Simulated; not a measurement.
# FeF6K2Na, a composed functional +U: a self-consistent calculation at fixed positions

Program: an electronic-structure code (development build), plane waves with its own PAW datasets. The cell is a known structure type with other elements put in, at an estimated volume. It was generated, and needn't be a real material.

## Input

Lengths are in Å, energies in eV and positions fractional. Keys for the starting density, mixing and convergence are left out.

```yaml
crystal:
  lattice:
    - [0.0, 4.18690011, 4.18690011]
    - [4.18690011, 0.0, 4.18690011]
    - [4.18690011, 4.18690011, 0.0]
  atoms:
    - { symbol: Fe, position: [0.0, 0.0, 0.0] }
    - { symbol: F, position: [0.7707, 0.2293, 0.2293] }
    - { symbol: F, position: [0.2293, 0.7707, 0.2293] }
    - { symbol: F, position: [0.2293, 0.7707, 0.7707] }
    - { symbol: F, position: [0.7707, 0.2293, 0.7707] }
    - { symbol: F, position: [0.2293, 0.2293, 0.7707] }
    - { symbol: F, position: [0.7707, 0.7707, 0.2293] }
    - { symbol: K, position: [0.25, 0.25, 0.25] }
    - { symbol: K, position: [0.75, 0.75, 0.75] }
    - { symbol: Na, position: [0.5, 0.5, 0.5] }
kpoints:
  mp_grid: { grid: [4, 4, 4], shift: [0.0, 0.0, 0.0] }
magnetization:
  spin_polarized: false
scf:
  occupations: { method: fermi_dirac, width: 0.0143 }
  lower_state_search: "off"
hamiltonian:
  pseudopotentials: { kind: paw }
  xc: { exchange: { pbe: 0.19, b88: 0.81 }, correlation: pbe }
  hubbard:
    projectors: all-electron-ortho-atomic
    sites: [{ species: Fe, l: d, u_eff: 4.64 }]
basis:
  ecutwfc: 420
```

## Result

- Free energy: -13919.3579 eV per cell, -1391.9358 eV per atom (its zero depends on the PAW datasets)
- Energy extrapolated to zero smearing: -13919.3485 eV per cell
- Valence electrons: 85
- k-points at the start of the run: 8
- Spin: not polarised

Electrons near each atom are the smooth valence density's integral over a sphere (radii in Å: Fe 1.40, F 0.96, K 1.40, Na 1.40). The spheres may overlap, only waves up to 11 Å⁻¹ are summed, and the values aren't ionic charges.

| Atom | Electrons |
|---|---|
| Fe 1 | 16.45 |
| F 2 | 6.70 |
| F 3 | 6.70 |
| F 4 | 6.70 |
| F 5 | 6.70 |
| F 6 | 6.70 |
| F 7 | 6.70 |
| K 8 | 7.80 |
| K 9 | 7.80 |
| Na 10 | 8.45 |

Eigenvalues of the Hubbard occupation matrices (for one spin):

- Fe 1 3d: 0.21 0.21 0.89 0.89 0.89

Long-wave Fourier components of the smooth valence density, as its integral over the cell times exp(-iG·r), in electrons:

| h k l | d, Å | Re | Im |
|---|---|---|---|
| 0 0 1 | 4.835 | 10.9 | 0.00 |
| 0 1 0 | 4.835 | 10.9 | 0.00 |
| 1 0 0 | 4.835 | 10.9 | 0.00 |
| 1 1 1 | 4.835 | 10.9 | 0.00 |
| 0 1 1 | 4.187 | 20.6 | 0.00 |
| 1 0 1 | 4.187 | 20.6 | 0.00 |
| 1 1 0 | 4.187 | 20.6 | 0.00 |
| 0 1 -1 | 2.961 | 17.5 | 0.00 |
| 1 0 -1 | 2.961 | 17.5 | 0.00 |
| 1 1 2 | 2.961 | 17.5 | 0.00 |
| 1 2 1 | 2.961 | 17.5 | 0.00 |
| 1 -1 0 | 2.961 | 17.5 | 0.00 |
| 2 1 1 | 2.961 | 17.5 | 0.00 |
| 0 1 2 | 2.525 | 2.74 | 0.00 |

A later search on this cell and these settings reached a state 24 meV per atom lower, so the state above isn't the ground state.
